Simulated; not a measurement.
# NdClO4Bi2, PBE: a self-consistent calculation at fixed positions

Program: an electronic-structure code (development build), plane waves with its own PAW datasets. The cell is disordered. It was generated, and needn't be a real material.

## Input

Lengths are in Å, energies in eV and positions fractional. Keys for the starting density, mixing and convergence are left out.

```yaml
crystal:
  lattice:
    - [5.018995, -0.139619, 0.914123]
    - [-0.04292, 6.213701, 0.237794]
    - [0.53649, -0.109681, 4.913733]
  atoms:
    - { symbol: Nd, position: [0.047591, 0.062049, 0.969092] }
    - { symbol: Cl, position: [0.492205, 0.268905, 0.444605] }
    - { symbol: O, position: [0.728849, 0.716249, 0.297289] }
    - { symbol: O, position: [0.776027, 0.462518, 0.076431] }
    - { symbol: O, position: [0.156705, 0.515847, 0.892543] }
    - { symbol: O, position: [0.546051, 0.248571, 0.983909] }
    - { symbol: Bi, position: [0.991802, 0.435247, 0.473164] }
    - { symbol: Bi, position: [0.579193, 0.734437, 0.820227] }
kpoints:
  mp_grid: { grid: [4, 3, 4], shift: [0.0, 0.0, 0.0] }
magnetization:
  spin_polarized: false
scf:
  occupations: { method: fermi_dirac, width: 0.0396 }
  lower_state_search: "off"
hamiltonian:
  pseudopotentials: { kind: paw }
  xc: pbe
basis:
  ecutwfc: 420
```

## Result

- Free energy: -35462.0700 eV per cell, -4432.7588 eV per atom (its zero depends on the PAW datasets)
- Energy extrapolated to zero smearing: -35461.9981 eV per cell
- Valence electrons: 75
- k-points at the start of the run: 26
- Spin: not polarised

Electrons near each atom are the smooth valence density's integral over a sphere (radii in Å: Nd 1.40, Cl 1.28, O 0.95, Bi 1.40). The spheres may overlap, only waves up to 11 Å⁻¹ are summed, and the values aren't ionic charges.

| Atom | Electrons |
|---|---|
| Nd 1 | 11.40 |
| Cl 2 | 6.23 |
| O 3 | 5.45 |
| O 4 | 5.40 |
| O 5 | 5.44 |
| O 6 | 5.39 |
| Bi 7 | 12.68 |
| Bi 8 | 12.69 |

Long-wave Fourier components of the smooth valence density, as its integral over the cell times exp(-iG·r), in electrons:

| h k l | d, Å | Re | Im |
|---|---|---|---|
| 0 1 0 | 6.214 | -15.2 | -3.55 |
| 1 0 0 | 4.889 | 3.39 | 10.5 |
| 0 0 1 | 4.737 | 11.1 | 4.73 |
| 1 0 1 | 4.025 | 3.01 | -4.75 |
| 1 -1 0 | 3.905 | 4.02 | 2.01 |
| 0 1 1 | 3.812 | 2.86 | 4.38 |
| 1 1 0 | 3.782 | -11.2 | -11.1 |
| 0 1 -1 | 3.725 | 14.3 | -0.40 |
| 1 -1 1 | 3.389 | -1.47 | 0.56 |
| 1 1 1 | 3.368 | 15.0 | -1.72 |
| 0 2 0 | 3.107 | -1.51 | -0.52 |
| 1 0 -1 | 3.000 | -8.09 | 4.08 |
| 1 -1 -1 | 2.740 | 17.1 | -1.83 |
| 1 1 -1 | 2.665 | 8.98 | -4.18 |

This state isn't known to be the ground state.
